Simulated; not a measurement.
# F4Cl4Sn4, PBE: a self-consistent calculation at fixed positions

Program: an electronic-structure code (development build), plane waves with its own PAW datasets. The cell is a slab in vacuum. It was generated, and needn't be a real material.

## Input

Lengths are in Å, energies in eV and positions fractional. Keys for the starting density, mixing and convergence are left out.

```yaml
crystal:
  lattice:
    - [4.137497, 0.0, 0.0]
    - [0.001383, -6.024993, 0.0]
    - [0.0, 0.0, 25.74421116]
  atoms:
    - { symbol: F, position: [0.256134, 0.385319, 0.40859299] }
    - { symbol: F, position: [0.784443, 0.104598, 0.60610583] }
    - { symbol: F, position: [0.30632, 0.881178, 0.59368026] }
    - { symbol: F, position: [0.781867, 0.605347, 0.39364167] }
    - { symbol: Cl, position: [0.30994, 0.401356, 0.55016093] }
    - { symbol: Cl, position: [0.753907, 0.09196, 0.3391919] }
    - { symbol: Cl, position: [0.277427, 0.892956, 0.4567744] }
    - { symbol: Cl, position: [0.823623, 0.590993, 0.6608081] }
    - { symbol: Sn, position: [0.305151, 0.19757, 0.6330035] }
    - { symbol: Sn, position: [0.754891, 0.298999, 0.43686653] }
    - { symbol: Sn, position: [0.240537, 0.716834, 0.36457382] }
    - { symbol: Sn, position: [0.777831, 0.763065, 0.56276465] }
kpoints:
  mp_grid: { grid: [4, 3, 1], shift: [0.0, 0.5, 0.0] }
magnetization:
  spin_polarized: false
scf:
  occupations: { method: fermi_dirac }
hamiltonian:
  pseudopotentials: { kind: paw }
  xc: pbe
basis:
  ecutwfc: 420
efield:
  axis: 3
  dipole_correction: true
```

## Result

- Free energy: -31656.0347 eV per cell, -2638.0029 eV per atom (its zero depends on the PAW datasets)
- Energy extrapolated to zero smearing: -31656.0347 eV per cell
- Valence electrons: 112
- k-points at the start of the run: 7
- Spin: not polarised

Electrons near each atom are the smooth valence density's integral over a sphere (radii in Å: F 0.96, Cl 1.28, Sn 1.40). The spheres may overlap, only waves up to 11 Å⁻¹ are summed, and the values aren't ionic charges.

| Atom | Electrons |
|---|---|
| F 1 | 6.73 |
| F 2 | 6.73 |
| F 3 | 6.73 |
| F 4 | 6.75 |
| Cl 5 | 6.26 |
| Cl 6 | 6.16 |
| Cl 7 | 6.20 |
| Cl 8 | 6.16 |
| Sn 9 | 12.12 |
| Sn 10 | 12.02 |
| Sn 11 | 12.01 |
| Sn 12 | 11.96 |

Long-wave Fourier components of the smooth valence density, as the integral over the cell of the density times exp(-iG·r), in electrons:

| h k l | d, Å | Re | Im |
|---|---|---|---|
| 0 0 1 | 25.744 | -87.2 | 0.22 |
| 0 0 2 | 12.872 | 29.8 | -0.59 |
| 0 0 3 | 8.581 | 24.1 | 0.94 |
| 0 0 4 | 6.436 | -47.4 | -0.85 |
| 0 1 0 | 6.025 | -1.48 | 1.24 |
| 0 1 1 | 5.867 | 6.28 | 5.92 |
| 0 1 -1 | 5.867 | -3.01 | -7.83 |
| 0 1 2 | 5.457 | -5.73 | -13.8 |
| 0 1 -2 | 5.457 | 1.99 | 14.5 |
| 0 0 5 | 5.149 | 39.5 | 0.11 |
| 0 1 3 | 4.931 | -2.86 | 18.0 |
| 0 1 -3 | 4.931 | 6.20 | -18.0 |
| 0 1 4 | 4.399 | 16.6 | -13.0 |
| 0 1 -4 | 4.399 | -18.0 | 13.5 |

This state isn't known to be the ground state.
